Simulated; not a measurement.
# Mn2O2Br2, PBE +U: a self-consistent calculation at fixed positions

Program: an electronic-structure code (development build), plane waves with its own PAW datasets. The cell is a known structure type with other elements put in, then strained and with its atoms displaced. It was generated, and needn't be a real material.

## Input

Lengths are in Å, energies in eV and positions fractional. Keys for the starting density, mixing and convergence are left out.

```yaml
crystal:
  lattice:
    - [3.968066, 0.04072, 0.03605]
    - [0.04072, 3.686721, -0.059306]
    - [0.067861, -0.111638, 7.210207]
  atoms:
    - { symbol: Mn, position: [0.012525, 0.502545, 0.155785] }
    - { symbol: Mn, position: [0.470698, 0.979081, 0.834083] }
    - { symbol: O, position: [0.020487, 0.973226, 0.997263] }
    - { symbol: O, position: [0.528818, 0.514109, 0.976014] }
    - { symbol: Br, position: [0.008043, 0.520763, 0.64983] }
    - { symbol: Br, position: [0.466952, 0.02448, 0.368104] }
kpoints:
  mp_grid: { grid: [5, 5, 3], shift: [0.5, 0.5, 0.0] }
magnetization:
  spin_polarized: true
scf:
  occupations: { method: fermi_dirac }
hamiltonian:
  pseudopotentials: { kind: paw }
  xc: pbe
  hubbard:
    projectors: all-electron-ortho-atomic
    sites: [{ species: Mn, l: d, u_eff: 4.14 }]
total_charge: -1
basis:
  ecutwfc: 420
```

## Result

- Free energy: -14488.8753 eV per cell, -2414.8126 eV per atom (its zero depends on the PAW datasets)
- Energy extrapolated to zero smearing: -14488.8341 eV per cell
- Valence electrons: 57
- k-points at the start of the run: 38
- Spin: collinear
- Total spin moment of the cell: about 9.0 μB

Electrons near each atom are the smooth valence density's integral over a sphere (radii in Å: Mn 1.40, O 0.95, Br 1.40). The spheres may overlap, only waves up to 11 Å⁻¹ are summed, and the values aren't ionic charges. The spin moments are the program's own, from other spheres that don't overlap.

| Atom | Electrons | Spin moment, μB |
|---|---|---|
| Mn 1 | 13.83 | 4.12 |
| Mn 2 | 14.01 | 3.97 |
| O 3 | 5.60 | -0.24 |
| O 4 | 5.59 | -0.25 |
| Br 5 | 6.20 | -0.01 |
| Br 6 | 6.17 | 0.01 |

Long-wave Fourier components of the smooth valence density, as its integral over the cell times exp(-iG·r), in electrons:

| h k l | d, Å | Re | Im |
|---|---|---|---|
| 0 0 1 | 7.207 | 18.5 | 1.87 |
| 1 0 0 | 3.967 | 0.30 | -3.92 |
| 0 1 0 | 3.685 | -0.16 | 2.88 |
| 0 0 2 | 3.603 | -1.51 | 1.19 |
| 1 0 1 | 3.503 | 1.52 | -14.2 |
| 1 0 -1 | 3.448 | 0.53 | 12.9 |
| 0 1 -1 | 3.324 | 1.02 | -10.2 |
| 0 1 1 | 3.239 | -2.77 | 14.4 |
| 1 1 0 | 2.729 | -15.3 | -2.76 |
| 1 0 2 | 2.693 | 1.73 | -21.2 |
| 1 -1 0 | 2.671 | -15.3 | -2.46 |
| 1 0 -2 | 2.642 | -0.19 | 23.6 |
| 0 1 -2 | 2.618 | 0.01 | -19.7 |
| 1 1 -1 | 2.562 | -2.32 | -2.59 |

This state isn't known to be the ground state.
